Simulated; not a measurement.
# Na4O8Co2Si2, PBE: a self-consistent calculation at fixed positions

Program: an electronic-structure code (development build), plane waves with its own PAW datasets. The cell is a slab in vacuum. It was generated, and needn't be a real material.

## Input

Lengths are in Å, energies in eV and positions fractional. Keys for the starting density, mixing and convergence are left out.

```yaml
crystal:
  lattice:
    - [5.602775, 0.0, 0.0]
    - [0.168129, -8.678138, 0.0]
    - [0.0, 0.0, 20.62156551]
  atoms:
    - { symbol: Na, position: [0.326376, 0.574762, 0.58311299] }
    - { symbol: Na, position: [0.674476, 0.071168, 0.58781015] }
    - { symbol: O, position: [0.369886, 0.36969, 0.47408097] }
    - { symbol: O, position: [0.619004, 0.848319, 0.4719744] }
    - { symbol: O, position: [0.172087, 0.741373, 0.51169185] }
    - { symbol: O, position: [0.824458, 0.243884, 0.51078508] }
    - { symbol: O, position: [0.203494, 0.982553, 0.42100227] }
    - { symbol: O, position: [0.801795, 0.492239, 0.41218985] }
    - { symbol: Na, position: [0.163374, 0.555292, 0.4381299] }
    - { symbol: Na, position: [0.812868, 0.047436, 0.4414615] }
    - { symbol: Co, position: [0.182557, 0.238811, 0.53439276] }
    - { symbol: Co, position: [0.805723, 0.742154, 0.53471824] }
    - { symbol: O, position: [0.284505, 0.041324, 0.54791976] }
    - { symbol: O, position: [0.696937, 0.532431, 0.55094871] }
    - { symbol: Si, position: [0.693011, 0.416623, 0.49010307] }
    - { symbol: Si, position: [0.307599, 0.903234, 0.48352873] }
kpoints:
  mp_grid: { grid: [3, 2, 1], shift: [0.5, 0.5, 0.0] }
magnetization:
  spin_polarized: false
scf:
  occupations: { method: fermi_dirac }
  lower_state_search: "off"
hamiltonian:
  pseudopotentials: { kind: paw }
  xc: pbe
efield:
  axis: 3
  dipole_correction: true
  amplitude: 0.12
basis:
  ecutwfc: 420
```

## Result

- Free energy: -22010.1206 eV per cell, -1375.6325 eV per atom (its zero depends on the PAW datasets)
- Energy extrapolated to zero smearing: -22009.7923 eV per cell
- Valence electrons: 126
- k-points at the start of the run: 3
- Spin: not polarised

Electrons near each atom are the smooth valence density's integral over a sphere (radii in Å: Na 1.40, O 0.95, Co 1.39, Si 1.40). The spheres may overlap, only waves up to 11 Å⁻¹ are summed, and the values aren't ionic charges.

| Atom | Electrons |
|---|---|
| Na 1 | 8.36 |
| Na 2 | 8.25 |
| O 3 | 5.59 |
| O 4 | 5.65 |
| O 5 | 5.73 |
| O 6 | 5.72 |
| O 7 | 5.75 |
| O 8 | 5.52 |
| Na 9 | 8.55 |
| Na 10 | 8.44 |
| Co 11 | 16.68 |
| Co 12 | 16.56 |
| O 13 | 5.70 |
| O 14 | 5.80 |
| Si 15 | 5.52 |
| Si 16 | 6.02 |

Long-wave Fourier components of the smooth valence density, as its integral over the cell times exp(-iG·r), in electrons:

| h k l | d, Å | Re | Im |
|---|---|---|---|
| 0 0 1 | 20.622 | -118 | 5.35 |
| 0 0 2 | 10.311 | 96.0 | -10.1 |
| 0 1 0 | 8.678 | -0.44 | 1.35 |
| 0 1 1 | 7.999 | 0.89 | -0.72 |
| 0 1 -1 | 7.999 | -0.28 | -1.80 |
| 0 0 3 | 6.874 | -65.4 | 13.7 |
| 0 1 2 | 6.639 | -0.97 | 0.38 |
| 0 1 -2 | 6.639 | 1.03 | 1.61 |
| 1 0 0 | 5.602 | 7.31 | 0.48 |
| 1 0 1 | 5.406 | -7.44 | -4.87 |
| 1 0 -1 | 5.406 | -7.16 | 4.44 |
| 0 1 3 | 5.388 | 0.74 | -0.55 |
| 0 1 -3 | 5.388 | -1.57 | -0.59 |
| 0 0 4 | 5.155 | 33.4 | -16.1 |

This state isn't known to be the ground state.
